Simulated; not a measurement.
# Zn2Se4O10, revPBE: a self-consistent calculation at fixed positions

Program: an electronic-structure code (development build), plane waves with its own PAW datasets. The cell is a known structure type with other elements put in, then strained and with its atoms displaced. It was generated, and needn't be a real material.

## Input

Lengths are in Å, energies in eV and positions fractional. Keys for the starting density, mixing and convergence are left out.

```yaml
crystal:
  lattice:
    - [3.909198, 5.585697, -0.067021]
    - [3.748162, -5.471539, 0.215219]
    - [2.721575, 0.172821, -5.081278]
  atoms:
    - { symbol: Zn, position: [0.572237, 0.375188, 0.749843] }
    - { symbol: Zn, position: [0.404667, 0.575776, 0.237563] }
    - { symbol: Se, position: [0.249097, 0.994766, 0.382766] }
    - { symbol: Se, position: [0.003627, 0.722626, 0.12013] }
    - { symbol: Se, position: [0.721642, 0.003313, 0.617431] }
    - { symbol: Se, position: [0.997848, 0.286635, 0.880012] }
    - { symbol: O, position: [0.46915, 0.916071, 0.294] }
    - { symbol: O, position: [0.08776, 0.54495, 0.216865] }
    - { symbol: O, position: [0.52583, 0.061125, 0.741311] }
    - { symbol: O, position: [0.923386, 0.489341, 0.775573] }
    - { symbol: O, position: [0.42024, 0.275999, 0.194344] }
    - { symbol: O, position: [0.708348, 0.578665, 0.328795] }
    - { symbol: O, position: [0.597909, 0.715401, 0.813915] }
    - { symbol: O, position: [0.276817, 0.401636, 0.681735] }
    - { symbol: O, position: [0.084376, 0.920125, 0.225046] }
    - { symbol: O, position: [0.904218, 0.075256, 0.753304] }
kpoints:
  mp_grid: { grid: [3, 3, 4], shift: [0.0, 0.5, 0.0] }
magnetization:
  spin_polarized: false
scf:
  occupations: { method: gaussian, width: 0.0539 }
  lower_state_search: "off"
hamiltonian:
  pseudopotentials: { kind: paw }
  xc: revpbe
basis:
  ecutwfc: 420
```

## Result

- Free energy: -34211.8171 eV per cell, -2138.2386 eV per atom (its zero depends on the PAW datasets)
- Energy extrapolated to zero smearing: -34211.8171 eV per cell
- Valence electrons: 148
- k-points at the start of the run: 19
- Spin: not polarised

Electrons near each atom are the smooth valence density's integral over a sphere (radii in Å: Zn 1.40, Se 1.40, O 0.95). The spheres may overlap, only waves up to 11 Å⁻¹ are summed, and the values aren't ionic charges.

| Atom | Electrons |
|---|---|
| Zn 1 | 11.05 |
| Zn 2 | 11.04 |
| Se 3 | 16.85 |
| Se 4 | 17.84 |
| Se 5 | 17.62 |
| Se 6 | 16.93 |
| O 7 | 5.68 |
| O 8 | 5.94 |
| O 9 | 6.01 |
| O 10 | 5.76 |
| O 11 | 5.77 |
| O 12 | 5.70 |
| O 13 | 5.73 |
| O 14 | 5.77 |
| O 15 | 6.19 |
| O 16 | 6.00 |

Long-wave Fourier components of the smooth valence density, as its integral over the cell times exp(-iG·r), in electrons:

| h k l | d, Å | Re | Im |
|---|---|---|---|
| 1 0 0 | 5.808 | 3.35 | -1.32 |
| 0 1 0 | 5.797 | 2.56 | -0.77 |
| 1 -1 0 | 5.521 | -1.05 | -1.85 |
| 0 0 1 | 5.128 | 0.80 | 0.44 |
| 1 0 1 | 5.009 | -14.4 | -2.28 |
| 0 1 1 | 4.787 | 12.9 | 2.28 |
| 1 -1 1 | 3.858 | -32.9 | -2.69 |
| 1 1 1 | 3.726 | -2.36 | -3.54 |
| 1 -1 -1 | 3.664 | 28.5 | 2.52 |
| 1 1 0 | 3.410 | -0.33 | 4.57 |
| 0 1 -1 | 3.298 | -51.1 | -0.87 |
| 2 -1 0 | 3.242 | -25.7 | -3.16 |
| 1 -2 0 | 3.236 | -20.8 | 0.42 |
| 1 0 -1 | 3.236 | 49.8 | 0.91 |

This state isn't known to be the ground state.
